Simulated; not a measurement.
# Ca2Si4Rh4, PBE: a self-consistent calculation at fixed positions

Program: an electronic-structure code (development build), plane waves with its own PAW datasets. The cell is a known structure type with other elements put in, at an estimated volume. It was generated, and needn't be a real material.

## Input

Lengths are in Å, energies in eV and positions fractional. Keys for the starting density, mixing and convergence are left out.

```yaml
crystal:
  lattice:
    - [0.0, 5.047955, 3.186112]
    - [0.0, -5.047955, 3.186112]
    - [5.794222, 0.0, -3.186112]
  atoms:
    - { symbol: Ca, position: [0.0, 0.0, 0.0] }
    - { symbol: Ca, position: [0.75, 0.25, 0.5] }
    - { symbol: Si, position: [0.3245, 0.6755, 0.0] }
    - { symbol: Si, position: [0.6755, 0.3245, 0.0] }
    - { symbol: Si, position: [0.4255, 0.5745, 0.5] }
    - { symbol: Si, position: [0.0745, 0.9255, 0.5] }
    - { symbol: Rh, position: [0.3707, 0.3707, 0.7414] }
    - { symbol: Rh, position: [0.6293, 0.6293, 0.2586] }
    - { symbol: Rh, position: [0.3793, 0.8793, 0.7586] }
    - { symbol: Rh, position: [0.1207, 0.6207, 0.2414] }
kpoints:
  mp_grid: { grid: [4, 4, 3], shift: [0.0, 0.0, 0.5] }
magnetization:
  spin_polarized: false
scf:
  occupations: { method: fermi_dirac, width: 0.0218 }
  lower_state_search: "off"
hamiltonian:
  pseudopotentials: { kind: paw }
  xc: pbe
basis:
  ecutwfc: 420
```

## Result

- Free energy: -31796.5136 eV per cell, -3179.6514 eV per atom (its zero depends on the PAW datasets)
- Energy extrapolated to zero smearing: -31796.5110 eV per cell
- Valence electrons: 104
- k-points at the start of the run: 17
- Spin: not polarised

Electrons near each atom are the smooth valence density's integral over a sphere (radii in Å: Ca 1.40, Si 1.40, Rh 1.40). The spheres may overlap, only waves up to 11 Å⁻¹ are summed, and the values aren't ionic charges.

| Atom | Electrons |
|---|---|
| Ca 1 | 8.35 |
| Ca 2 | 8.35 |
| Si 3 | 4.03 |
| Si 4 | 4.03 |
| Si 5 | 4.03 |
| Si 6 | 4.03 |
| Rh 7 | 16.73 |
| Rh 8 | 16.73 |
| Rh 9 | 16.73 |
| Rh 10 | 16.73 |

Long-wave Fourier components of the smooth valence density, as its integral over the cell times exp(-iG·r), in electrons:

| h k l | d, Å | Re | Im |
|---|---|---|---|
| 0 1 0 | 4.886 | -14.1 | 14.1 |
| 0 1 -1 | 4.886 | -14.1 | -14.1 |
| 1 0 0 | 4.886 | -14.1 | -14.1 |
| 1 0 -1 | 4.886 | -14.1 | 14.1 |
| 1 -1 1 | 3.806 | 6.12 | 0.00 |
| 1 -1 -1 | 3.806 | 6.12 | 0.00 |
| 0 1 1 | 3.139 | 21.7 | 21.7 |
| 0 1 -2 | 3.139 | 21.7 | -21.7 |
| 1 0 1 | 3.139 | 21.7 | -21.7 |
| 1 0 -2 | 3.139 | 21.7 | 21.7 |
| 0 0 2 | 2.897 | -26.5 | 0.00 |
| 1 -2 0 | 2.882 | -7.06 | 7.06 |
| 1 -2 1 | 2.882 | -7.06 | -7.06 |
| 2 -1 0 | 2.882 | -7.06 | 7.06 |

This state isn't known to be the ground state.
